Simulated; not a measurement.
# Br6HfCs2, LDA with spin-orbit coupling: a self-consistent calculation at fixed positions

Program: an electronic-structure code (development build), plane waves with its own PAW datasets. The cell is a known structure type with other elements put in, then strained and with its atoms displaced. It was generated, and needn't be a real material.

## Input

Lengths are in Å, energies in eV and positions fractional. Keys for the starting density, mixing and convergence are left out.

```yaml
crystal:
  lattice:
    - [-0.116007, 5.179356, 5.308295]
    - [5.445481, -0.155814, 5.348102]
    - [5.472176, 5.245857, -0.182508]
  atoms:
    - { symbol: Br, position: [0.779525, 0.199259, 0.235333] }
    - { symbol: Br, position: [0.250768, 0.746128, 0.242721] }
    - { symbol: Br, position: [0.249551, 0.781182, 0.712253] }
    - { symbol: Br, position: [0.786138, 0.227021, 0.734798] }
    - { symbol: Br, position: [0.217217, 0.294651, 0.675226] }
    - { symbol: Br, position: [0.735449, 0.811497, 0.206184] }
    - { symbol: Hf, position: [0.005486, 0.982792, 0.021601] }
    - { symbol: Cs, position: [0.237879, 0.271672, 0.264395] }
    - { symbol: Cs, position: [0.730579, 0.734139, 0.781061] }
kpoints:
  mp_grid: { grid: [3, 3, 3], shift: [0.0, 0.5, 0.0] }
magnetization:
  noncollinear: true
  spin_orbit: true
scf:
  occupations: { method: fermi_dirac }
hamiltonian:
  pseudopotentials: { kind: paw_fr }
  xc: lda
basis:
  ecutwfc: 420
```

## Result

- Free energy: -42691.3975 eV per cell, -4743.4886 eV per atom (its zero depends on the PAW datasets)
- Energy extrapolated to zero smearing: -42691.3975 eV per cell
- Valence electrons: 86
- k-points at the start of the run: 14
- Spin: spinor wavefunctions, with every site's spin moment under 0.01 μB

Electrons near each atom are the smooth valence density's integral over a sphere (radii in Å: Br 1.40, Hf 1.40, Cs 1.40). The spheres may overlap, only waves up to 11 Å⁻¹ are summed, and the values aren't ionic charges.

| Atom | Electrons |
|---|---|
| Br 1 | 6.20 |
| Br 2 | 6.14 |
| Br 3 | 6.05 |
| Br 4 | 6.09 |
| Br 5 | 6.06 |
| Br 6 | 6.17 |
| Hf 7 | 24.07 |
| Cs 8 | 6.68 |
| Cs 9 | 6.66 |

Long-wave Fourier components of the smooth valence density, as its integral over the cell times exp(-iG·r), in electrons:

| h k l | d, Å | Re | Im |
|---|---|---|---|
| 0 0 1 | 6.348 | 21.4 | -3.44 |
| 0 1 0 | 6.311 | 25.6 | 2.43 |
| 1 0 0 | 6.240 | 25.8 | -1.08 |
| 1 1 1 | 6.067 | 27.7 | -0.76 |
| 0 1 1 | 5.515 | 21.3 | 1.07 |
| 1 1 0 | 5.415 | 21.0 | 2.02 |
| 1 0 1 | 5.287 | 18.8 | 3.25 |
| 1 0 -1 | 3.916 | 20.5 | 6.79 |
| 0 1 -1 | 3.864 | 21.2 | 10.4 |
| 1 -1 0 | 3.850 | 20.1 | 4.84 |
| 1 2 1 | 3.813 | 21.1 | 0.91 |
| 1 1 2 | 3.784 | 18.5 | -4.88 |
| 2 1 1 | 3.706 | 20.7 | -3.13 |
| 1 -1 -1 | 3.334 | 17.0 | 0.13 |

This state isn't known to be the ground state.
